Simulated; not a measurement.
# V2F6, r2SCAN: a self-consistent calculation at fixed positions

Program: an electronic-structure code (development build), plane waves with its own PAW datasets. The cell is a known structure type with other elements put in, at an estimated volume. It was generated, and needn't be a real material.

## Input

Lengths are in Å, energies in eV and positions fractional. Keys for the starting density, mixing and convergence are left out.

```yaml
crystal:
  lattice:
    - [0.0, 3.88337595, 3.88337595]
    - [3.88337595, 0.0, 3.88337595]
    - [3.88337595, 3.88337595, 0.0]
  symmetry: { detect: false, time_reversal: true }
  atoms:
    - { symbol: V, position: [0.0, 0.0, 0.0], spin: 2.0 }
    - { symbol: V, position: [0.5, 0.5, 0.5], spin: 2.0 }
    - { symbol: F, position: [0.75, 0.25, 0.25] }
    - { symbol: F, position: [0.25, 0.75, 0.75] }
    - { symbol: F, position: [0.25, 0.75, 0.25] }
    - { symbol: F, position: [0.75, 0.25, 0.75] }
    - { symbol: F, position: [0.25, 0.25, 0.75] }
    - { symbol: F, position: [0.75, 0.75, 0.25] }
kpoints:
  mp_grid: { grid: [4, 4, 4], shift: [0.0, 0.0, 0.0] }
magnetization:
  spin_polarized: true
scf:
  occupations: { method: fermi_dirac, width: 0.0246 }
hamiltonian:
  pseudopotentials: { kind: paw }
  xc: r2scan
basis:
  ecutwfc: 500
```

## Result

- Free energy: -10701.3356 eV per cell, -1337.6669 eV per atom (its zero depends on the PAW datasets)
- Energy extrapolated to zero smearing: -10701.3356 eV per cell
- Valence electrons: 68
- k-points at the start of the run: 36
- Spin: collinear
- Total spin moment of the cell: about 4.0 μB

Electrons near each atom are the smooth valence density's integral over a sphere (radii in Å: V 1.40, F 0.96). The spheres may overlap, only waves up to 11 Å⁻¹ are summed, and the values aren't ionic charges. The spin moments are the program's own, from other spheres that don't overlap.

| Atom | Electrons | Spin moment, μB |
|---|---|---|
| V 1 | 12.77 | 1.55 |
| V 2 | 12.77 | 1.55 |
| F 3 | 6.78 | 0.01 |
| F 4 | 6.78 | 0.01 |
| F 5 | 6.78 | 0.01 |
| F 6 | 6.78 | 0.01 |
| F 7 | 6.78 | 0.02 |
| F 8 | 6.78 | 0.02 |

Long-wave Fourier components of the smooth valence density, as the integral over the cell of the density times exp(-iG·r), in electrons:

| h k l | d, Å | Re | Im |
|---|---|---|---|
| 0 1 0 | 4.484 | 0.02 | 0.00 |
| 1 0 0 | 4.484 | -0.02 | 0.00 |
| 0 1 1 | 3.883 | 31.0 | 0.00 |
| 1 0 1 | 3.883 | 31.0 | 0.00 |
| 1 1 0 | 3.883 | 31.0 | 0.00 |
| 0 1 -1 | 2.746 | 4.90 | 0.00 |
| 1 0 -1 | 2.746 | 4.90 | 0.00 |
| 1 1 2 | 2.746 | 4.80 | 0.00 |
| 1 2 1 | 2.746 | 4.82 | 0.00 |
| 1 -1 0 | 2.746 | 4.93 | 0.00 |
| 2 1 1 | 2.746 | 4.82 | 0.00 |
| 0 2 1 | 2.342 | 0.09 | 0.00 |
| 1 2 0 | 2.342 | 0.08 | 0.00 |
| 1 2 2 | 2.342 | 0.10 | 0.00 |

This state isn't known to be the ground state.
